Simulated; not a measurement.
# Zn4W2, a composed functional: a self-consistent calculation at fixed positions

Program: an electronic-structure code (development build), plane waves with its own PAW datasets. The cell is a known structure type with other elements put in, then strained and with its atoms displaced. It was generated, and needn't be a real material.

## Input

Lengths are in Å, energies in eV and positions fractional. Keys for the starting density, mixing and convergence are left out.

```yaml
crystal:
  lattice:
    - [-2.085163, 3.389073, 3.377135]
    - [4.399028, 0.146638, -0.006187]
    - [2.323881, 3.621297, -3.4632]
  atoms:
    - { symbol: Zn, position: [0.202927, 0.138887, 0.900286] }
    - { symbol: Zn, position: [0.625188, 0.186887, 0.321335] }
    - { symbol: Zn, position: [0.722789, 0.803664, 0.072264] }
    - { symbol: Zn, position: [0.370938, 0.856258, 0.726267] }
    - { symbol: W, position: [0.763888, 0.496688, 0.723364] }
    - { symbol: W, position: [0.177661, 0.441608, 0.282808] }
kpoints:
  mp_grid: { grid: [4, 5, 4], shift: [0.5, 0.0, 0.5] }
magnetization:
  spin_polarized: false
scf:
  occupations: { method: fermi_dirac }
  lower_state_search: "off"
hamiltonian:
  pseudopotentials: { kind: paw }
  xc: { exchange: r2scan, correlation: pbesol }
basis:
  ecutwfc: 500
```

## Result

- Free energy: -34135.7747 eV per cell, -5689.2958 eV per atom (its zero depends on the PAW datasets)
- Energy extrapolated to zero smearing: -34135.7011 eV per cell
- Valence electrons: 76
- k-points at the start of the run: 40
- Spin: not polarised

Electrons near each atom are the smooth valence density's integral over a sphere (radii in Å: Zn 1.40, W 1.40). The spheres may overlap, only waves up to 11 Å⁻¹ are summed, and the values aren't ionic charges.

| Atom | Electrons |
|---|---|
| Zn 1 | 11.42 |
| Zn 2 | 11.47 |
| Zn 3 | 11.51 |
| Zn 4 | 11.57 |
| W 5 | 11.95 |
| W 6 | 11.92 |

Long-wave Fourier components of the smooth valence density, as its integral over the cell times exp(-iG·r), in electrons:

| h k l | d, Å | Re | Im |
|---|---|---|---|
| 0 0 1 | 4.950 | 7.63 | 2.51 |
| 1 0 0 | 4.829 | -7.45 | 1.17 |
| 0 1 1 | 3.838 | -1.52 | 9.64 |
| 1 -1 -1 | 3.697 | 2.22 | 2.35 |
| 0 1 0 | 3.692 | 1.27 | -3.05 |
| 1 -1 0 | 3.612 | -2.94 | -1.77 |
| 1 0 1 | 3.498 | 9.29 | -1.77 |
| 1 0 -1 | 3.416 | -2.18 | 0.41 |
| 0 1 2 | 2.635 | 27.5 | 6.93 |
| 1 1 1 | 2.596 | 17.5 | -2.72 |
| 1 -1 -2 | 2.571 | 15.1 | 4.57 |
| 1 1 0 | 2.533 | -12.2 | -7.45 |
| 0 1 -1 | 2.496 | 13.6 | 0.94 |
| 1 -1 1 | 2.486 | 26.9 | 1.73 |

This state isn't known to be the ground state.
